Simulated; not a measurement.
# CdSe, PBE: a self-consistent calculation at fixed positions

Program: an electronic-structure code (development build), plane waves with its own PAW datasets. The cell is a slab in vacuum. It was generated, and needn't be a real material.

## Input

Lengths are in Å, energies in eV and positions fractional. Keys for the starting density, mixing and convergence are left out.

```yaml
crystal:
  lattice:
    - [4.40004, 0.0, 0.0]
    - [-0.057162, -4.266397, 0.0]
    - [0.0, 0.0, 13.801119]
  atoms:
    - { symbol: Cd, position: [0.660509, 0.4471, 0.163196] }
    - { symbol: Se, position: [0.112695, 0.333869, 0.064357] }
kpoints:
  mp_grid: { grid: [4, 4, 1], shift: [0.5, 0.0, 0.0] }
magnetization:
  spin_polarized: false
scf:
  occupations: { method: fermi_dirac }
  lower_state_search: "off"
hamiltonian:
  pseudopotentials: { kind: paw }
  xc: pbe
basis:
  ecutwfc: 420
```

## Result

- Free energy: -13722.9457 eV per cell, -6861.4729 eV per atom (its zero depends on the PAW datasets)
- Energy extrapolated to zero smearing: -13722.9346 eV per cell
- Valence electrons: 36
- k-points at the start of the run: 8
- Spin: not polarised

Electrons near each atom are the smooth valence density's integral over a sphere (radii in Å: Cd 1.40, Se 1.40). The spheres may overlap, only waves up to 11 Å⁻¹ are summed, and the values aren't ionic charges.

| Atom | Electrons |
|---|---|
| Cd 1 | 18.62 |
| Se 2 | 14.85 |

Long-wave Fourier components of the smooth valence density, as its integral over the cell times exp(-iG·r), in electrons:

| h k l | d, Å | Re | Im |
|---|---|---|---|
| 0 0 1 | 13.801 | 24.6 | -22.8 |
| 0 0 2 | 6.901 | 1.85 | -27.0 |
| 0 0 3 | 4.600 | -11.9 | -13.7 |
| 1 0 0 | 4.400 | 1.51 | 5.03 |
| 0 1 0 | 4.266 | -21.7 | -16.4 |
| 1 0 1 | 4.192 | 12.8 | 2.50 |
| 1 0 -1 | 4.192 | -3.41 | -4.06 |
| 0 1 1 | 4.076 | -22.4 | 2.50 |
| 0 1 -1 | 4.076 | -4.84 | -28.0 |
| 1 0 2 | 3.710 | 15.6 | -11.0 |
| 1 0 -2 | 3.710 | 4.59 | -11.7 |
| 0 1 2 | 3.629 | -9.61 | 12.1 |
| 0 1 -2 | 3.629 | 14.3 | -21.8 |
| 0 0 4 | 3.450 | -9.09 | 0.22 |

This state isn't known to be the ground state.
